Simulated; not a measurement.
# Ga2SrH2, r2SCAN: a self-consistent calculation at fixed positions

Program: an electronic-structure code (development build), plane waves with its own PAW datasets. The cell is a crystal's, with a point defect. It was generated, and needn't be a real material.

## Input

Lengths are in Å, energies in eV and positions fractional. Keys for the starting density, mixing and convergence are left out.

```yaml
crystal:
  lattice:
    - [2.174966, 3.773677, -0.008124]
    - [-2.185393, 3.779697, 0.001818]
    - [-0.010633, -0.003894, 4.671889]
  atoms:
    - { symbol: Ga, position: [0.37355, 0.311068, 0.489667] }
    - { symbol: Sr, position: [0.674536, 0.663239, 0.547321] }
    - { symbol: H, position: [0.320132, 0.329603, 0.097604] }
    - { symbol: H, position: [0.663867, 0.665273, 0.897676] }
    - { symbol: Ga, position: [0.995846, 0.014271, 0.986885] }
kpoints:
  mp_grid: { grid: [5, 5, 4], shift: [0.0, 0.5, 0.5] }
magnetization:
  spin_polarized: false
scf:
  occupations: { method: fermi_dirac, width: 0.0197 }
  lower_state_search: "off"
hamiltonian:
  pseudopotentials: { kind: paw }
  xc: r2scan
basis:
  ecutwfc: 500
```

## Result

- Free energy: -11162.3499 eV per cell, -2232.4700 eV per atom (its zero depends on the PAW datasets)
- Energy extrapolated to zero smearing: -11162.3487 eV per cell
- Valence electrons: 38
- k-points at the start of the run: 50
- Spin: not polarised

Electrons near each atom are the smooth valence density's integral over a sphere (radii in Å: Ga 1.40, Sr 1.40, H 0.66). The spheres may overlap, only waves up to 11 Å⁻¹ are summed, and the values aren't ionic charges.

| Atom | Electrons |
|---|---|
| Ga 1 | 12.22 |
| Sr 2 | 8.65 |
| H 3 | 0.58 |
| H 4 | 0.73 |
| Ga 5 | 11.65 |

Long-wave Fourier components of the smooth valence density, as the integral over the cell of the density times exp(-iG·r), in electrons:

| h k l | d, Å | Re | Im |
|---|---|---|---|
| 0 0 1 | 4.672 | -5.27 | 2.33 |
| 0 1 0 | 3.781 | 2.43 | -5.26 |
| 1 1 0 | 3.777 | 2.11 | 3.54 |
| 1 0 0 | 3.772 | -0.43 | -1.68 |
| 0 1 1 | 2.943 | 11.6 | 4.14 |
| 1 0 -1 | 2.942 | 18.8 | 2.34 |
| 1 1 -1 | 2.939 | 11.7 | -5.53 |
| 1 1 1 | 2.935 | 16.4 | -4.93 |
| 0 1 -1 | 2.934 | 16.1 | 3.68 |
| 1 0 1 | 2.928 | 14.2 | 3.26 |
| 0 0 2 | 2.336 | 18.4 | 0.48 |
| 1 2 0 | 2.183 | 18.7 | -0.86 |
| 1 -1 0 | 2.180 | 18.1 | -2.13 |
| 2 1 0 | 2.178 | 18.2 | -3.00 |

This state isn't known to be the ground state.
